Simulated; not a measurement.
# S4Rb4Mn2Se, r2SCAN +U: a self-consistent calculation at fixed positions

Program: an electronic-structure code (development build), plane waves with its own PAW datasets. The cell is a crystal's, with a point defect. It was generated, and needn't be a real material.

## Input

Lengths are in Å, energies in eV and positions fractional. Keys for the starting density, mixing and convergence are left out.

```yaml
crystal:
  lattice:
    - [-0.021803, -0.033027, 6.590934]
    - [7.496359, 0.050128, -0.024657]
    - [3.805343, 6.965198, -3.342265]
  atoms:
    - { symbol: S, position: [0.902605, 0.288236, 0.800476] }
    - { symbol: S, position: [0.101853, 0.706007, 0.205735] }
    - { symbol: S, position: [0.600833, 0.084747, 0.201425] }
    - { symbol: S, position: [0.403013, 0.914233, 0.80147] }
    - { symbol: Rb, position: [0.148458, 0.191406, 0.30461] }
    - { symbol: Rb, position: [0.851318, 0.800153, 0.705626] }
    - { symbol: Rb, position: [0.34855, 0.496434, 0.697497] }
    - { symbol: Rb, position: [0.64233, 0.508973, 0.292312] }
    - { symbol: Mn, position: [0.253594, 0.994938, 0.003871] }
    - { symbol: Mn, position: [0.75002, 0.003526, 0.001133] }
    - { symbol: Se, position: [0.865868, 0.894725, 0.331977] }
  symmetry: { detect: false, time_reversal: true }
kpoints:
  mp_grid: { grid: [3, 3, 3], shift: [0.5, 0.0, 0.5] }
magnetization:
  spin_polarized: true
scf:
  occupations: { method: fermi_dirac }
  lower_state_search: "off"
hamiltonian:
  pseudopotentials: { kind: paw }
  xc: r2scan
  hubbard:
    projectors: all-electron-ortho-atomic
    sites: [{ species: Mn, l: d, u: 4.2, j: 0.62 }]
total_charge: -2
basis:
  ecutwfc: 500
```

## Result

- Free energy: -30013.8718 eV per cell, -2728.5338 eV per atom (its zero depends on the PAW datasets)
- Energy extrapolated to zero smearing: -30013.8224 eV per cell
- Valence electrons: 108
- k-points at the start of the run: 14
- Spin: collinear
- Total spin moment of the cell: about 0.9 μB

Electrons near each atom are the smooth valence density's integral over a sphere (radii in Å: S 1.32, Rb 1.40, Mn 1.40, Se 1.40). The spheres may overlap, only waves up to 11 Å⁻¹ are summed, and the values aren't ionic charges. The spin moments are the program's own, from other spheres that don't overlap.

| Atom | Electrons | Spin moment, μB |
|---|---|---|
| S 1 | 5.32 | 0.01 |
| S 2 | 5.36 | 0.03 |
| S 3 | 6.07 | 0.02 |
| S 4 | 5.33 | 0.01 |
| Rb 5 | 7.53 | 0.00 |
| Rb 6 | 7.51 | 0.00 |
| Rb 7 | 7.49 | 0.00 |
| Rb 8 | 7.49 | 0.00 |
| Mn 9 | 14.13 | -3.70 |
| Mn 10 | 14.10 | 4.23 |
| Se 11 | 16.00 | 0.03 |

Long-wave Fourier components of the smooth valence density, as its integral over the cell times exp(-iG·r), in electrons:

| h k l | d, Å | Re | Im |
|---|---|---|---|
| 0 0 1 | 6.923 | 17.8 | -13.3 |
| 0 1 1 | 6.629 | 26.3 | -14.5 |
| 0 1 0 | 6.555 | 35.4 | 9.57 |
| 1 0 -1 | 5.974 | -14.1 | 3.31 |
| 1 0 0 | 5.928 | 9.25 | 10.2 |
| 1 -1 -1 | 4.965 | -9.86 | 10.6 |
| 1 1 0 | 4.934 | 1.10 | 13.3 |
| 1 -1 -2 | 4.066 | -8.55 | -12.2 |
| 1 1 1 | 4.020 | 7.07 | -7.91 |
| 1 1 -1 | 4.015 | -7.50 | -5.35 |
| 1 -1 0 | 4.004 | 15.3 | 2.31 |
| 0 1 2 | 3.954 | 21.9 | 4.23 |
| 0 1 -1 | 3.907 | 21.3 | 5.35 |
| 1 0 -2 | 3.798 | 3.62 | -13.0 |

This state isn't known to be the ground state.
